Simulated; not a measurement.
# H2P2Br10, PBE: a self-consistent calculation at fixed positions

Program: an electronic-structure code (development build), plane waves with its own PAW datasets. The cell is a known structure type with other elements put in, then strained and with its atoms displaced. It was generated, and needn't be a real material.

## Input

Lengths are in Å, energies in eV and positions fractional. Keys for the starting density, mixing and convergence are left out.

```yaml
crystal:
  lattice:
    - [4.290732, 5.076333, 0.012203]
    - [4.272071, -5.060558, -0.007957]
    - [3.876736, -0.008758, -7.923082]
  atoms:
    - { symbol: H, position: [0.028163, 0.025687, 0.975118] }
    - { symbol: H, position: [0.003579, 0.00334, 0.474488] }
    - { symbol: P, position: [0.326553, 0.679473, 0.763049] }
    - { symbol: P, position: [0.645694, 0.31317, 0.245419] }
    - { symbol: Br, position: [0.833146, 0.315933, 0.380406] }
    - { symbol: Br, position: [0.677943, 0.145159, 0.123558] }
    - { symbol: Br, position: [0.118968, 0.652998, 0.624108] }
    - { symbol: Br, position: [0.303723, 0.844763, 0.886695] }
    - { symbol: Br, position: [0.626491, 0.728557, 0.604211] }
    - { symbol: Br, position: [0.248571, 0.350714, 0.891062] }
    - { symbol: Br, position: [0.342556, 0.258837, 0.407297] }
    - { symbol: Br, position: [0.731227, 0.616039, 0.113691] }
    - { symbol: Br, position: [0.935535, 0.064684, 0.732277] }
    - { symbol: Br, position: [0.092459, 0.946218, 0.262789] }
kpoints:
  mp_grid: { grid: [3, 3, 3], shift: [0.5, 0.5, 0.0] }
magnetization:
  spin_polarized: false
scf:
  occupations: { method: fermi_dirac }
  lower_state_search: "off"
hamiltonian:
  pseudopotentials: { kind: paw }
  xc: pbe
basis:
  ecutwfc: 420
```

## Result

- Free energy: -29364.4694 eV per cell, -2097.4621 eV per atom (its zero depends on the PAW datasets)
- Energy extrapolated to zero smearing: -29364.4581 eV per cell
- Valence electrons: 82
- k-points at the start of the run: 14
- Spin: not polarised

Electrons near each atom are the smooth valence density's integral over a sphere (radii in Å: H 0.66, P 1.39, Br 1.40). The spheres may overlap, only waves up to 11 Å⁻¹ are summed, and the values aren't ionic charges.

| Atom | Electrons |
|---|---|
| H 1 | 0.57 |
| H 2 | 0.50 |
| P 3 | 6.67 |
| P 4 | 7.18 |
| Br 5 | 6.44 |
| Br 6 | 6.66 |
| Br 7 | 6.25 |
| Br 8 | 6.66 |
| Br 9 | 6.37 |
| Br 10 | 6.36 |
| Br 11 | 6.36 |
| Br 12 | 6.51 |
| Br 13 | 6.03 |
| Br 14 | 6.03 |

Long-wave Fourier components of the smooth valence density, as its integral over the cell times exp(-iG·r), in electrons:

| h k l | d, Å | Re | Im |
|---|---|---|---|
| 0 0 1 | 7.925 | -1.21 | 0.11 |
| 1 0 0 | 6.143 | 2.94 | -1.39 |
| 0 1 0 | 6.113 | 1.87 | -1.82 |
| 1 0 1 | 5.964 | 12.0 | 1.31 |
| 0 1 1 | 5.957 | -13.8 | -0.50 |
| 1 -1 0 | 5.068 | 1.55 | -1.17 |
| 1 -1 -1 | 4.278 | 14.7 | -0.68 |
| 1 1 1 | 4.276 | -0.33 | -1.84 |
| 1 -1 1 | 4.262 | -17.3 | 0.19 |
| 1 0 -1 | 4.199 | -15.2 | -2.57 |
| 0 1 -1 | 4.182 | 14.7 | 1.12 |
| 0 1 2 | 4.034 | 8.14 | 1.15 |
| 1 0 2 | 4.030 | 11.8 | 0.24 |
| 0 0 2 | 3.962 | -7.40 | 0.24 |

This state isn't known to be the ground state.
